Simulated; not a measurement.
# Cu2Ga2S4, r2SCAN: a self-consistent calculation at fixed positions

Program: an electronic-structure code (development build), plane waves with its own PAW datasets. The cell matches entry 9009928 of the Crystallography Open Database, at 0.981 times its volume per atom.

## Input

Lengths are in Å, energies in eV and positions fractional. Keys for the starting density, mixing and convergence are left out.

```yaml
crystal:
  lattice:
    - [-2.65859639, 2.65859639, 5.20689407]
    - [2.65859639, -2.65859639, 5.20689407]
    - [2.65859639, 2.65859639, -5.20689407]
  atoms:
    - { symbol: Cu, position: [0.0, 0.0, 0.0] }
    - { symbol: Cu, position: [0.75, 0.25, 0.5] }
    - { symbol: Ga, position: [0.5, 0.5, 0.0] }
    - { symbol: Ga, position: [0.25, 0.75, 0.5] }
    - { symbol: S, position: [0.375, 0.397, 0.522] }
    - { symbol: S, position: [0.603, 0.125, 0.978] }
    - { symbol: S, position: [0.875, 0.853, 0.478] }
    - { symbol: S, position: [0.147, 0.625, 0.022] }
kpoints:
  mp_grid: { grid: [4, 4, 5], shift: [0.0, 0.0, 0.0] }
magnetization:
  spin_polarized: true
scf:
  occupations: { method: fermi_dirac, width: 0.0484 }
hamiltonian:
  pseudopotentials: { kind: paw }
  xc: r2scan
basis:
  ecutwfc: 500
```

## Result

- Free energy: -24471.6392 eV per cell, -3058.9549 eV per atom (its zero depends on the PAW datasets)
- Energy extrapolated to zero smearing: -24471.6392 eV per cell
- Valence electrons: 88
- k-points at the start of the run: 27
- Spin: collinear, with every site's spin moment under 0.01 μB

Electrons near each atom are the smooth valence density's integral over a sphere (radii in Å: Cu 1.40, Ga 1.40, S 1.32). The spheres may overlap, only waves up to 11 Å⁻¹ are summed, and the values aren't ionic charges.

| Atom | Electrons |
|---|---|
| Cu 1 | 18.68 |
| Cu 2 | 18.68 |
| Ga 3 | 12.62 |
| Ga 4 | 12.62 |
| S 5 | 5.56 |
| S 6 | 5.56 |
| S 7 | 5.56 |
| S 8 | 5.56 |

Long-wave Fourier components of the smooth valence density, as its integral over the cell times exp(-iG·r), in electrons:

| h k l | d, Å | Re | Im |
|---|---|---|---|
| 0 1 0 | 4.736 | 5.19 | -5.19 |
| 0 1 -1 | 4.736 | 5.19 | 5.19 |
| 1 0 0 | 4.736 | 5.19 | 5.19 |
| 1 0 -1 | 4.736 | 5.19 | -5.19 |
| 0 2 -1 | 3.048 | 47.6 | -10.8 |
| 1 1 0 | 3.048 | 47.6 | 10.8 |
| 1 1 -2 | 3.048 | 47.6 | 10.8 |
| 2 0 -1 | 3.048 | 47.6 | -10.8 |
| 1 2 -2 | 2.907 | 6.07 | -6.07 |
| 1 2 -1 | 2.907 | 6.07 | 6.07 |
| 2 1 -2 | 2.907 | 6.07 | 6.07 |
| 2 1 -1 | 2.907 | 6.07 | -6.07 |
| 1 -1 1 | 2.659 | 36.3 | 0.00 |
| 1 -1 -1 | 2.659 | 36.3 | 0.00 |

This state isn't known to be the ground state.
